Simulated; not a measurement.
# C2BOH4F, r2SCAN: a self-consistent calculation at fixed positions

Program: an electronic-structure code (development build), plane waves with its own PAW datasets. The system is an isolated atom, molecule or cluster in a periodic box.

## Input

Lengths are in Å, energies in eV and positions fractional. Keys for the starting density, mixing and convergence are left out.

```yaml
crystal:
  lattice:
    - [11.208928, 0.0, 0.0]
    - [0.0, 10.042008, 0.0]
    - [0.0, 0.0, 10.700046]
  atoms:
    - { symbol: C, position: [0.43047601, 0.465327595, 0.42833754] }
    - { symbol: C, position: [0.437733213, 0.483450288, 0.582246207] }
    - { symbol: B, position: [0.554129503, 0.553930481, 0.602395911] }
    - { symbol: O, position: [0.647895099, 0.606979143, 0.623948891] }
    - { symbol: H, position: [0.515942432, 0.412319891, 0.410806892] }
    - { symbol: H, position: [0.360265249, 0.393020857, 0.421923772] }
    - { symbol: F, position: [0.411338863, 0.562495741, 0.368850609] }
    - { symbol: H, position: [0.352104901, 0.542782569, 0.594589903] }
    - { symbol: H, position: [0.432553727, 0.403929252, 0.631149391] }
kpoints:
  mp_grid: { grid: [1, 1, 1], shift: [0.0, 0.0, 0.0] }
magnetization:
  spin_polarized: false
scf:
  occupations: { method: gaussian, width: 0.0181 }
  lower_state_search: "off"
hamiltonian:
  pseudopotentials: { kind: paw }
  xc: r2scan
basis:
  ecutwfc: 500
```

## Result

- Free energy: -2100.4036 eV per cell, -233.3782 eV per atom (its zero depends on the PAW datasets)
- Energy extrapolated to zero smearing: -2100.4036 eV per cell
- Valence electrons: 28
- k-points at the start of the run: 1
- Spin: not polarised

Electrons near each atom are the smooth valence density's integral over a sphere (radii in Å: C 1.06, B 1.15, O 0.95, H 0.66, F 0.96). The spheres may overlap, only waves up to 11 Å⁻¹ are summed, and the values aren't ionic charges.

| Atom | Electrons |
|---|---|
| C 1 | 5.67 |
| C 2 | 4.67 |
| B 3 | 4.62 |
| O 4 | 5.88 |
| H 5 | 0.88 |
| H 6 | 0.93 |
| F 7 | 7.09 |
| H 8 | 0.81 |
| H 9 | 1.05 |

Long-wave Fourier components of the smooth valence density, as its integral over the cell times exp(-iG·r), in electrons:

| h k l | d, Å | Re | Im |
|---|---|---|---|
| 1 0 0 | 11.209 | -21.9 | -2.63 |
| 0 0 1 | 10.700 | -20.9 | 1.36 |
| 0 1 0 | 10.042 | -24.2 | 4.81 |
| 1 0 1 | 7.740 | 10.4 | 2.23 |
| 1 0 -1 | 7.740 | 22.6 | 2.43 |
| 1 1 0 | 7.479 | 16.4 | 0.14 |
| 1 -1 0 | 7.479 | 22.0 | 6.10 |
| 0 1 1 | 7.322 | 16.5 | -3.64 |
| 0 1 -1 | 7.322 | 19.8 | -2.30 |
| 1 1 1 | 6.130 | -6.76 | -4.08 |
| 1 1 -1 | 6.130 | -18.0 | 2.37 |
| 1 -1 1 | 6.130 | -12.4 | -1.60 |
| 1 -1 -1 | 6.130 | -20.9 | -7.16 |
| 2 0 0 | 5.604 | 8.52 | 6.18 |

This state isn't known to be the ground state.
